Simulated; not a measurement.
# Ni4B2, HSE06: a self-consistent calculation at fixed positions

Program: an electronic-structure code (development build), plane waves with its own PAW datasets. The cell is a known structure type with other elements put in, at an estimated volume. It was generated, and needn't be a real material.

## Input

Lengths are in Å, energies in eV and positions fractional. Keys for the starting density, mixing and convergence are left out.

```yaml
crystal:
  lattice:
    - [0.0, 4.211988, 0.0]
    - [4.211988, 0.0, 0.0]
    - [2.105994, 2.105994, -3.387464]
  atoms:
    - { symbol: Ni, position: [0.375, 0.3522, 0.75], spin: 2.0 }
    - { symbol: Ni, position: [0.6478, 0.125, 0.25], spin: 2.0 }
    - { symbol: Ni, position: [0.875, 0.8978, 0.75], spin: 2.0 }
    - { symbol: Ni, position: [0.1022, 0.625, 0.25], spin: 2.0 }
    - { symbol: B, position: [0.0, 0.0, 0.0] }
    - { symbol: B, position: [0.75, 0.25, 0.5] }
kpoints:
  mp_grid: { grid: [3, 3, 3], shift: [0, 0, 0] }
magnetization:
  spin_polarized: true
scf:
  occupations: { method: fermi_dirac, width: 0.0239 }
hamiltonian:
  pseudopotentials: { kind: paw }
  xc: hse06
basis:
  ecutwfc: 420
```

## Result

The hybrid ran on the mesh above. Its free energy and density were then corrected to a 5×5×5 mesh, by adding the change that a PBE run showed between the two meshes.

- Free energy: -23657.1521 eV per cell, -3942.8587 eV per atom (its zero depends on the PAW datasets)
- Valence electrons: 78
- k-points at the start of the run: 6
- Spin: collinear, with every site's spin moment under 0.01 μB

Electrons near each atom are the smooth valence density's integral over a sphere (radii in Å: Ni 1.38, B 1.15). The spheres may overlap, only waves up to 11 Å⁻¹ are summed, and the values aren't ionic charges.

| Atom | Electrons |
|---|---|
| Ni 1 | 18.49 |
| Ni 2 | 18.49 |
| Ni 3 | 18.49 |
| Ni 4 | 18.49 |
| B 5 | 5.03 |
| B 6 | 5.03 |

Long-wave Fourier components of the smooth valence density, as the integral over the cell of the density times exp(-iG·r), in electrons:

| h k l | d, Å | Re | Im |
|---|---|---|---|
| 0 1 0 | 3.577 | 4.82 | -4.82 |
| 0 1 1 | 3.577 | 4.82 | 4.82 |
| 1 0 0 | 3.577 | 4.82 | 4.82 |
| 1 0 1 | 3.577 | 4.82 | -4.82 |
| 1 1 0 | 2.237 | 1.61 | 45.4 |
| 1 1 2 | 2.237 | 1.61 | -45.4 |
| 1 -1 1 | 2.237 | 1.61 | 45.4 |
| 1 -1 -1 | 2.237 | 1.61 | -45.4 |
| 0 2 1 | 2.106 | -41.7 | 0.00 |
| 2 0 1 | 2.106 | -41.7 | 0.00 |
| 0 1 2 | 1.990 | -1.62 | 1.62 |
| 0 1 -1 | 1.990 | -1.62 | -1.62 |
| 1 0 2 | 1.990 | -1.62 | -1.62 |
| 1 0 -1 | 1.990 | -1.62 | 1.62 |

This state isn't known to be the ground state.
